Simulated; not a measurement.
# Pt3S4Cs2, r2SCAN: a self-consistent calculation at fixed positions

Program: an electronic-structure code (development build), plane waves with its own PAW datasets. The cell matches entry 1537353 of the Crystallography Open Database, at 0.982 times its volume per atom.

## Input

Lengths are in Å, energies in eV and positions fractional. Keys for the starting density, mixing and convergence are left out.

```yaml
crystal:
  lattice:
    - [-5.397681, 0.0, 3.175983]
    - [5.397681, 0.0, 3.175983]
    - [0.0, 6.759527, 3.175983]
  atoms:
    - { symbol: Pt, position: [0.0, 0.0, 0.0] }
    - { symbol: S, position: [0.719, 0.049, 0.232] }
    - { symbol: S, position: [0.281, 0.951, 0.768] }
    - { symbol: S, position: [0.951, 0.281, 0.768] }
    - { symbol: S, position: [0.049, 0.719, 0.232] }
    - { symbol: Pt, position: [0.0, 0.5, 0.0] }
    - { symbol: Pt, position: [0.5, 0.0, 0.0] }
    - { symbol: Cs, position: [0.658, 0.658, 0.684] }
    - { symbol: Cs, position: [0.342, 0.342, 0.316] }
kpoints:
  mp_grid: { grid: [4, 4, 3], shift: [0.0, 0.0, 0.0] }
magnetization:
  spin_polarized: false
scf:
  occupations: { method: fermi_dirac }
  lower_state_search: "off"
hamiltonian:
  pseudopotentials: { kind: paw }
  xc: r2scan
basis:
  ecutwfc: 500
```

## Result

- Free energy: -52613.2164 eV per cell, -5845.9129 eV per atom (its zero depends on the PAW datasets)
- Energy extrapolated to zero smearing: -52613.2161 eV per cell
- Valence electrons: 96
- k-points at the start of the run: 17
- Spin: not polarised

Electrons near each atom are the smooth valence density's integral over a sphere (radii in Å: Pt 1.40, S 1.32, Cs 1.40). The spheres may overlap, only waves up to 11 Å⁻¹ are summed, and the values aren't ionic charges.

| Atom | Electrons |
|---|---|
| Pt 1 | 17.18 |
| S 2 | 5.46 |
| S 3 | 5.46 |
| S 4 | 5.46 |
| S 5 | 5.46 |
| Pt 6 | 17.08 |
| Pt 7 | 17.08 |
| Cs 8 | 6.69 |
| Cs 9 | 6.69 |

Long-wave Fourier components of the smooth valence density, as its integral over the cell times exp(-iG·r), in electrons:

| h k l | d, Å | Re | Im |
|---|---|---|---|
| 0 0 1 | 6.760 | 45.2 | 0.00 |
| 1 -1 0 | 5.398 | -12.0 | 0.00 |
| 0 1 0 | 5.074 | 15.3 | 0.00 |
| 0 1 1 | 5.074 | 15.3 | 0.00 |
| 1 0 0 | 5.074 | 15.3 | 0.00 |
| 1 0 1 | 5.074 | 15.3 | 0.00 |
| 1 -1 1 | 4.218 | -18.4 | 0.00 |
| 1 -1 -1 | 4.218 | -18.4 | 0.00 |
| 0 1 2 | 3.479 | 16.0 | 0.00 |
| 0 1 -1 | 3.479 | 16.0 | 0.00 |
| 1 0 2 | 3.479 | 16.0 | 0.00 |
| 1 0 -1 | 3.479 | 16.0 | 0.00 |
| 0 0 2 | 3.380 | 18.9 | 0.00 |
| 1 1 1 | 3.176 | 6.44 | 0.00 |

This state isn't known to be the ground state.
